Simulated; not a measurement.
# Ru2YSi2, a composed functional: a self-consistent calculation at fixed positions

Program: an electronic-structure code (development build), plane waves with its own PAW datasets. The cell is a known structure type with other elements put in, at an estimated volume. It was generated, and needn't be a real material.

## Input

Lengths are in Å, energies in eV and positions fractional. Keys for the starting density, mixing and convergence are left out.

```yaml
crystal:
  lattice:
    - [0.0, 4.18029062, 0.0]
    - [4.18029062, 0.0, 0.0]
    - [2.09014581, 2.09014581, -4.78533697]
  atoms:
    - { symbol: Ru, position: [0.75, 0.25, 0.5] }
    - { symbol: Ru, position: [0.25, 0.75, 0.5] }
    - { symbol: "Y", position: [0.0, 0.0, 0.0] }
    - { symbol: Si, position: [0.375, 0.375, 0.25] }
    - { symbol: Si, position: [0.625, 0.625, 0.75] }
kpoints:
  mp_grid: { grid: [5, 5, 4], shift: [0.5, 0.5, 0.5] }
magnetization:
  spin_polarized: false
scf:
  occupations: { method: fermi_dirac }
  lower_state_search: "off"
hamiltonian:
  pseudopotentials: { kind: paw }
  xc: { exchange: slater, correlation: pbe }
basis:
  ecutwfc: 420
```

## Result

- Free energy: -16314.5925 eV per cell, -3262.9185 eV per atom (its zero depends on the PAW datasets)
- Energy extrapolated to zero smearing: -16314.5457 eV per cell
- Valence electrons: 51
- k-points at the start of the run: 30
- Spin: not polarised

Electrons near each atom are the smooth valence density's integral over a sphere (radii in Å: Ru 1.40, Y 1.40, Si 1.40). The spheres may overlap, only waves up to 11 Å⁻¹ are summed, and the values aren't ionic charges.

| Atom | Electrons |
|---|---|
| Ru 1 | 15.37 |
| Ru 2 | 15.37 |
| Y 3 | 8.84 |
| Si 4 | 3.90 |
| Si 5 | 3.90 |

Long-wave Fourier components of the smooth valence density, as its integral over the cell times exp(-iG·r), in electrons:

| h k l | d, Å | Re | Im |
|---|---|---|---|
| 0 0 1 | 4.785 | -18.2 | 0.00 |
| 0 1 0 | 3.831 | 4.10 | 0.00 |
| 1 0 0 | 3.831 | 4.10 | 0.00 |
| 0 1 1 | 3.831 | 4.10 | 0.00 |
| 1 0 1 | 3.831 | 4.10 | 0.00 |
| 1 1 1 | 2.956 | -11.9 | 0.00 |
| 1 -1 0 | 2.956 | -11.9 | 0.00 |
| 0 1 2 | 2.536 | 4.99 | 0.00 |
| 0 1 -1 | 2.536 | 5.00 | 0.00 |
| 1 0 2 | 2.536 | 4.99 | 0.00 |
| 1 0 -1 | 2.536 | 5.00 | 0.00 |
| 1 1 0 | 2.515 | 20.0 | 0.00 |
| 1 1 2 | 2.515 | 20.0 | 0.00 |
| 1 -1 1 | 2.515 | 20.0 | 0.00 |

This state isn't known to be the ground state.
